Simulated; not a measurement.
# SO2, PBE: a self-consistent calculation at fixed positions

Program: an electronic-structure code (development build), plane waves with its own PAW datasets. The cell is a known structure type with other elements put in, then strained and with its atoms displaced. It was generated, and needn't be a real material.

## Input

Lengths are in Å, energies in eV and positions fractional. Keys for the starting density, mixing and convergence are left out.

```yaml
crystal:
  lattice:
    - [0.012599, 2.538928, 2.572576]
    - [2.568716, 0.013119, 2.572056]
    - [2.576521, 2.546215, 0.005313]
  atoms:
    - { symbol: S, position: [0.055678, 0.954354, 0.993492] }
    - { symbol: O, position: [0.246916, 0.25731, 0.255454] }
    - { symbol: O, position: [0.707923, 0.770459, 0.756152] }
kpoints:
  mp_grid: { grid: [6, 6, 6], shift: [0.5, 0.5, 0.0] }
magnetization:
  spin_polarized: false
scf:
  occupations: { method: gaussian, width: 0.1284 }
  lower_state_search: "off"
hamiltonian:
  pseudopotentials: { kind: paw }
  xc: pbe
basis:
  ecutwfc: 420
```

## Result

- Free energy: -2030.4040 eV per cell, -676.8013 eV per atom (its zero depends on the PAW datasets)
- Energy extrapolated to zero smearing: -2030.4039 eV per cell
- Valence electrons: 18
- k-points at the start of the run: 108
- Spin: not polarised

Electrons near each atom are the smooth valence density's integral over a sphere (radii in Å: S 1.32, O 0.95). The spheres may overlap, only waves up to 11 Å⁻¹ are summed, and the values aren't ionic charges.

| Atom | Electrons |
|---|---|
| S 1 | 4.94 |
| O 2 | 5.44 |
| O 3 | 5.47 |

Long-wave Fourier components of the smooth valence density, as its integral over the cell times exp(-iG·r), in electrons:

| h k l | d, Å | Re | Im |
|---|---|---|---|
| 1 1 1 | 2.965 | 2.96 | -0.04 |
| 0 0 1 | 2.957 | 2.29 | 0.08 |
| 1 0 0 | 2.945 | 1.08 | -0.79 |
| 0 1 0 | 2.944 | 2.51 | 0.52 |
| 1 1 0 | 2.570 | -6.07 | -0.53 |
| 0 1 1 | 2.566 | -6.13 | 1.48 |
| 1 0 1 | 2.536 | -6.05 | -1.29 |
| 1 2 1 | 1.817 | 5.54 | -0.23 |
| 1 0 -1 | 1.814 | 5.43 | 0.73 |
| 1 1 2 | 1.811 | 5.52 | -0.09 |
| 2 1 1 | 1.807 | 5.33 | 0.64 |
| 0 1 -1 | 1.803 | 5.48 | -0.14 |
| 1 -1 0 | 1.797 | 5.20 | 0.86 |
| 1 2 2 | 1.550 | -0.06 | 0.04 |

This state isn't known to be the ground state.
